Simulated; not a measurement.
# GaTiFe2, PBEsol with spin-orbit coupling: a self-consistent calculation at fixed positions

Program: an electronic-structure code (development build), plane waves with its own PAW datasets. The cell matches entry 1524873 of the Crystallography Open Database, at 1.042 times its volume per atom.

## Input

Lengths are in Å, energies in eV and positions fractional. Keys for the starting density, mixing and convergence are left out.

```yaml
crystal:
  lattice:
    - [0.0, 2.967358, 2.967358]
    - [2.967358, 0.0, 2.967358]
    - [2.967358, 2.967358, 0.0]
  atoms:
    - { symbol: Ga, position: [0.0, 0.0, 0.0] }
    - { symbol: Ti, position: [0.5, 0.5, 0.5], spin: 1, spin_axis: [0.70711, 0.70711, 0.0] }
    - { symbol: Fe, position: [0.25, 0.25, 0.25], spin: 4, spin_axis: [0.70711, 0.70711, 0.0] }
    - { symbol: Fe, position: [0.75, 0.75, 0.75], spin: 4, spin_axis: [0.70711, 0.70711, 0.0] }
kpoints:
  mp_grid: { grid: [5, 5, 5], shift: [0.0, 0.0, 0.0] }
magnetization:
  noncollinear: true
  spin_orbit: true
scf:
  occupations: { method: fermi_dirac }
hamiltonian:
  pseudopotentials: { kind: paw_fr }
  xc: pbesol
basis:
  ecutwfc: 420
```

## Result

- Free energy: -15116.8693 eV per cell, -3779.2173 eV per atom (its zero depends on the PAW datasets)
- Energy extrapolated to zero smearing: -15116.8109 eV per cell
- Valence electrons: 57
- k-points at the start of the run: 27
- Spin: spinor wavefunctions
- Total spin moment of the cell: about (0.7, 0.7, 0.0) μB

Electrons near each atom are the smooth valence density's integral over a sphere (radii in Å: Ga 1.40, Ti 1.40, Fe 1.40). The spheres may overlap, only waves up to 11 Å⁻¹ are summed, and the values aren't ionic charges. The spin moments are the program's own, under a smooth weight round each atom that overlaps its neighbours', so an atom can show some of a neighbour's spin and they needn't add up to the total.

| Atom | Electrons | Spin moment (x, y, z), μB |
|---|---|---|
| Ga 1 | 12.53 | -0.01, -0.01, 0.00 |
| Ti 2 | 11.16 | -0.16, -0.16, 0.00 |
| Fe 3 | 15.95 | 0.42, 0.42, 0.00 |
| Fe 4 | 15.95 | 0.42, 0.42, 0.00 |

Long-wave Fourier components of the smooth valence density, as the integral over the cell of the density times exp(-iG·r), in electrons:

| h k l | d, Å | Re | Im |
|---|---|---|---|
| 0 0 1 | 3.426 | 1.68 | 0.00 |
| 0 1 0 | 3.426 | 1.68 | 0.00 |
| 1 0 0 | 3.426 | 1.68 | 0.00 |
| 1 1 1 | 3.426 | 1.68 | 0.00 |
| 0 1 1 | 2.967 | -6.51 | 0.00 |
| 1 0 1 | 2.967 | -6.51 | 0.00 |
| 1 1 0 | 2.967 | -6.51 | 0.00 |
| 0 1 -1 | 2.098 | 29.7 | 0.00 |
| 1 0 -1 | 2.098 | 29.7 | 0.00 |
| 1 1 2 | 2.098 | 29.7 | 0.00 |
| 1 -1 0 | 2.098 | 29.7 | 0.00 |
| 1 2 1 | 2.098 | 29.7 | 0.00 |
| 2 1 1 | 2.098 | 29.7 | 0.00 |
| 0 1 2 | 1.789 | 2.23 | 0.00 |

This state isn't known to be the ground state.
